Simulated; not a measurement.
# K2As2Sn2O, PBEsol: a self-consistent calculation at fixed positions

Program: an electronic-structure code (development build), plane waves with its own PAW datasets. The cell is a crystal's, with a point defect. It was generated, and needn't be a real material.

## Input

Lengths are in Å, energies in eV and positions fractional. Keys for the starting density, mixing and convergence are left out.

```yaml
crystal:
  lattice:
    - [4.249413, 0.000164, -0.099063]
    - [-2.124564, 3.499858, 0.040642]
    - [-0.310116, -0.032136, 12.654231]
  atoms:
    - { symbol: K, position: [0.314831, 0.598787, 0.004063] }
    - { symbol: K, position: [0.581294, 0.265868, 0.521938] }
    - { symbol: As, position: [0.305258, 0.649211, 0.682849] }
    - { symbol: As, position: [0.673194, 0.285076, 0.180666] }
    - { symbol: Sn, position: [0.929465, 0.89278, 0.252878] }
    - { symbol: Sn, position: [0.062944, 0.004432, 0.762377] }
    - { symbol: O, position: [0.738249, 0.28512, 0.798019] }
kpoints:
  mp_grid: { grid: [5, 5, 2], shift: [0.5, 0.0, 0.0] }
magnetization:
  spin_polarized: false
scf:
  occupations: { method: fermi_dirac, width: 0.0242 }
  lower_state_search: "off"
hamiltonian:
  pseudopotentials: { kind: paw }
  xc: pbesol
basis:
  ecutwfc: 420
```

## Result

- Free energy: -25116.4270 eV per cell, -3588.0610 eV per atom (its zero depends on the PAW datasets)
- Energy extrapolated to zero smearing: -25116.4256 eV per cell
- Valence electrons: 82
- k-points at the start of the run: 26
- Spin: not polarised

Electrons near each atom are the smooth valence density's integral over a sphere (radii in Å: K 1.40, As 1.40, Sn 1.40, O 0.95). The spheres may overlap, only waves up to 11 Å⁻¹ are summed, and the values aren't ionic charges.

| Atom | Electrons |
|---|---|
| K 1 | 7.85 |
| K 2 | 7.87 |
| As 3 | 14.25 |
| As 4 | 14.33 |
| Sn 5 | 12.43 |
| Sn 6 | 12.31 |
| O 7 | 5.45 |

Long-wave Fourier components of the smooth valence density, as its integral over the cell times exp(-iG·r), in electrons:

| h k l | d, Å | Re | Im |
|---|---|---|---|
| 0 0 1 | 12.643 | 2.80 | 6.66 |
| 0 0 2 | 6.322 | -31.6 | -17.5 |
| 0 0 3 | 4.215 | -5.41 | -1.37 |
| 1 -1 0 | 3.630 | -5.37 | -4.60 |
| 1 0 0 | 3.630 | 0.28 | 2.25 |
| 1 0 -1 | 3.530 | -18.5 | 1.28 |
| 1 -1 -1 | 3.525 | 10.6 | 6.47 |
| 0 1 0 | 3.500 | 1.04 | -3.59 |
| 1 -1 1 | 3.454 | -12.5 | 0.08 |
| 1 0 1 | 3.450 | 22.8 | 1.89 |
| 0 1 -1 | 3.377 | 4.36 | 1.91 |
| 0 1 1 | 3.369 | -8.69 | -3.84 |
| 1 0 -2 | 3.209 | -14.3 | -15.2 |
| 1 -1 -2 | 3.201 | -8.41 | -5.02 |

This state isn't known to be the ground state.
